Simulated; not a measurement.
# Cu2Te2, PBE: a self-consistent calculation at fixed positions

Program: an electronic-structure code (development build), plane waves with its own PAW datasets. The cell matches entry 1526237 of the Crystallography Open Database, at 1.038 times its volume per atom.

## Input

Lengths are in Å, energies in eV and positions fractional. Keys for the starting density, mixing and convergence are left out.

```yaml
crystal:
  lattice:
    - [3.194467, 0.0, 0.0]
    - [0.0, 4.143188, 0.0]
    - [0.0, 0.0, 7.043015]
  atoms:
    - { symbol: Cu, position: [0.25, 0.75, 0.4527] }
    - { symbol: Cu, position: [0.75, 0.25, 0.5473] }
    - { symbol: Te, position: [0.25, 0.25, 0.2213] }
    - { symbol: Te, position: [0.75, 0.75, 0.7787] }
kpoints:
  mp_grid: { grid: [6, 4, 3], shift: [0.5, 0.0, 0.0] }
magnetization:
  spin_polarized: false
scf:
  occupations: { method: methfessel_paxton, width: 0.0124 }
  lower_state_search: "off"
hamiltonian:
  pseudopotentials: { kind: paw }
  xc: pbe
basis:
  ecutwfc: 420
```

## Result

- Free energy: -27210.5885 eV per cell, -6802.6471 eV per atom (its zero depends on the PAW datasets)
- Energy extrapolated to zero smearing: -27210.5884 eV per cell
- Valence electrons: 70
- k-points at the start of the run: 18
- Spin: not polarised

Electrons near each atom are the smooth valence density's integral over a sphere (radii in Å: Cu 1.40, Te 1.40). The spheres may overlap, only waves up to 11 Å⁻¹ are summed, and the values aren't ionic charges.

| Atom | Electrons |
|---|---|
| Cu 1 | 18.57 |
| Cu 2 | 18.57 |
| Te 3 | 14.06 |
| Te 4 | 14.06 |

Long-wave Fourier components of the smooth valence density, as its integral over the cell times exp(-iG·r), in electrons:

| h k l | d, Å | Re | Im |
|---|---|---|---|
| 0 0 1 | 7.043 | -29.2 | 0.00 |
| 0 1 1 | 3.571 | -11.9 | 0.00 |
| 0 1 -1 | 3.571 | 11.9 | 0.00 |
| 0 0 2 | 3.522 | 5.86 | 0.00 |
| 1 0 1 | 2.909 | -26.3 | 0.00 |
| 1 0 -1 | 2.909 | 26.3 | 0.00 |
| 0 1 2 | 2.683 | -21.4 | 0.00 |
| 0 1 -2 | 2.683 | 21.4 | 0.00 |
| 1 1 0 | 2.530 | 10.8 | 0.00 |
| 1 -1 0 | 2.530 | -10.8 | 0.00 |
| 1 1 1 | 2.381 | -27.3 | 0.00 |
| 1 1 -1 | 2.381 | -27.3 | 0.00 |
| 1 -1 1 | 2.381 | 27.3 | 0.00 |
| 1 -1 -1 | 2.381 | 27.3 | 0.00 |

This state isn't known to be the ground state.
